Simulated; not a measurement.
# Se4In2Be, r2SCAN: a self-consistent calculation at fixed positions

Program: an electronic-structure code (development build), plane waves with its own PAW datasets. The cell is a known structure type with other elements put in, at an estimated volume. It was generated, and needn't be a real material.

## Input

Lengths are in Å, energies in eV and positions fractional. Keys for the starting density, mixing and convergence are left out.

```yaml
crystal:
  lattice:
    - [0.0, 5.652956, 0.0]
    - [5.652956, 0.0, 0.0]
    - [2.826478, 2.826478, -5.651966]
  atoms:
    - { symbol: Se, position: [0.35, 0.39, 0.74] }
    - { symbol: Se, position: [0.61, 0.09, 0.26] }
    - { symbol: Se, position: [0.91, 0.87, 0.74] }
    - { symbol: Se, position: [0.13, 0.65, 0.26] }
    - { symbol: In, position: [0.75, 0.25, 0.5] }
    - { symbol: Be, position: [0.0, 0.0, 0.0] }
    - { symbol: In, position: [0.5, 0.5, 0.0] }
kpoints:
  mp_grid: { grid: [4, 4, 3], shift: [0.0, 0.0, 0.5] }
magnetization:
  spin_polarized: false
scf:
  occupations: { method: cold, width: 0.0655 }
  lower_state_search: "off"
hamiltonian:
  pseudopotentials: { kind: paw }
  xc: r2scan
basis:
  ecutwfc: 500
```

## Result

- Free energy: -33234.4100 eV per cell, -4747.7729 eV per atom (its zero depends on the PAW datasets)
- Energy extrapolated to zero smearing: -33234.4100 eV per cell
- Valence electrons: 92
- k-points at the start of the run: 26
- Spin: not polarised

Electrons near each atom are the smooth valence density's integral over a sphere (radii in Å: Se 1.40, In 1.40, Be 1.31). The spheres may overlap, only waves up to 11 Å⁻¹ are summed, and the values aren't ionic charges.

| Atom | Electrons |
|---|---|
| Se 1 | 15.10 |
| Se 2 | 15.10 |
| Se 3 | 15.10 |
| Se 4 | 15.10 |
| In 5 | 11.56 |
| Be 6 | 1.54 |
| In 7 | 11.55 |

Long-wave Fourier components of the smooth valence density, as its integral over the cell times exp(-iG·r), in electrons:

| h k l | d, Å | Re | Im |
|---|---|---|---|
| 0 0 1 | 5.652 | -2.27 | 0.00 |
| 0 1 0 | 5.056 | -6.78 | -5.23 |
| 1 0 0 | 5.056 | -6.78 | 5.23 |
| 0 1 1 | 5.056 | -6.78 | 5.23 |
| 1 0 1 | 5.056 | -6.78 | -5.23 |
| 1 1 1 | 3.997 | 0.13 | 0.00 |
| 1 -1 0 | 3.997 | 0.13 | 0.00 |
| 1 1 0 | 3.264 | 16.7 | 45.1 |
| 1 -1 1 | 3.264 | 16.7 | 45.1 |
| 1 -1 -1 | 3.264 | 16.7 | -45.1 |
| 1 1 2 | 3.264 | 16.7 | -45.1 |
| 0 1 -1 | 3.135 | -9.43 | 11.2 |
| 1 0 -1 | 3.135 | -9.43 | -11.2 |
| 0 1 2 | 3.135 | -9.43 | -11.2 |

This state isn't known to be the ground state.
